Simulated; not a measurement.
# Th, r2SCAN: a self-consistent calculation at fixed positions

Program: an electronic-structure code (development build), plane waves with its own PAW datasets. The system is an isolated atom, molecule or cluster in a periodic box.

## Input

Lengths are in Å, energies in eV and positions fractional. Keys for the starting density, mixing and convergence are left out.

```yaml
crystal:
  lattice:
    - [11.125844, 0.0, 0.0]
    - [0.0, 8.279057, 0.0]
    - [0.0, 0.0, 8.746355]
  atoms:
    - { symbol: Th, position: [0.665644, 0.147212, 0.750652] }
kpoints:
  mp_grid: { grid: [1, 1, 1], shift: [0.0, 0.0, 0.0] }
magnetization:
  spin_polarized: false
scf:
  occupations: { method: cold, width: 0.06 }
  lower_state_search: "off"
hamiltonian:
  pseudopotentials: { kind: paw }
  xc: r2scan
basis:
  ecutwfc: 500
```

## Result

- Free energy: -13237.4471 eV per cell, -13237.4471 eV per atom (its zero depends on the PAW datasets)
- Energy extrapolated to zero smearing: -13237.4391 eV per cell
- Valence electrons: 12
- k-points at the start of the run: 1
- Spin: not polarised

Electrons near each atom are the smooth valence density's integral over a sphere (radii in Å: Th 1.40). The spheres may overlap, only waves up to 11 Å⁻¹ are summed, and the values aren't ionic charges.

| Atom | Electrons |
|---|---|
| Th 1 | 8.34 |

Long-wave Fourier components of the smooth valence density, as its integral over the cell times exp(-iG·r), in electrons:

| h k l | d, Å | Re | Im |
|---|---|---|---|
| 1 0 0 | 11.126 | -5.47 | 9.33 |
| 0 0 1 | 8.746 | 0.04 | 10.0 |
| 0 1 0 | 8.279 | 5.90 | -7.83 |
| 1 0 1 | 6.876 | -7.91 | -4.59 |
| 1 0 -1 | 6.876 | 7.87 | 4.65 |
| 1 1 0 | 6.642 | 3.44 | 8.25 |
| 1 -1 0 | 6.642 | -8.88 | 1.03 |
| 0 1 1 | 6.013 | 6.64 | 4.96 |
| 0 1 -1 | 6.013 | -6.60 | -5.02 |
| 2 0 0 | 5.563 | -4.02 | -7.18 |
| 1 1 1 | 5.290 | -7.02 | 2.96 |
| 1 1 -1 | 5.290 | 7.04 | -2.90 |
| 1 -1 1 | 5.290 | -0.91 | -7.56 |
| 1 -1 -1 | 5.290 | 0.85 | 7.57 |

A later search on this cell and these settings reached a state 27 meV per atom lower, so the state above isn't the ground state.
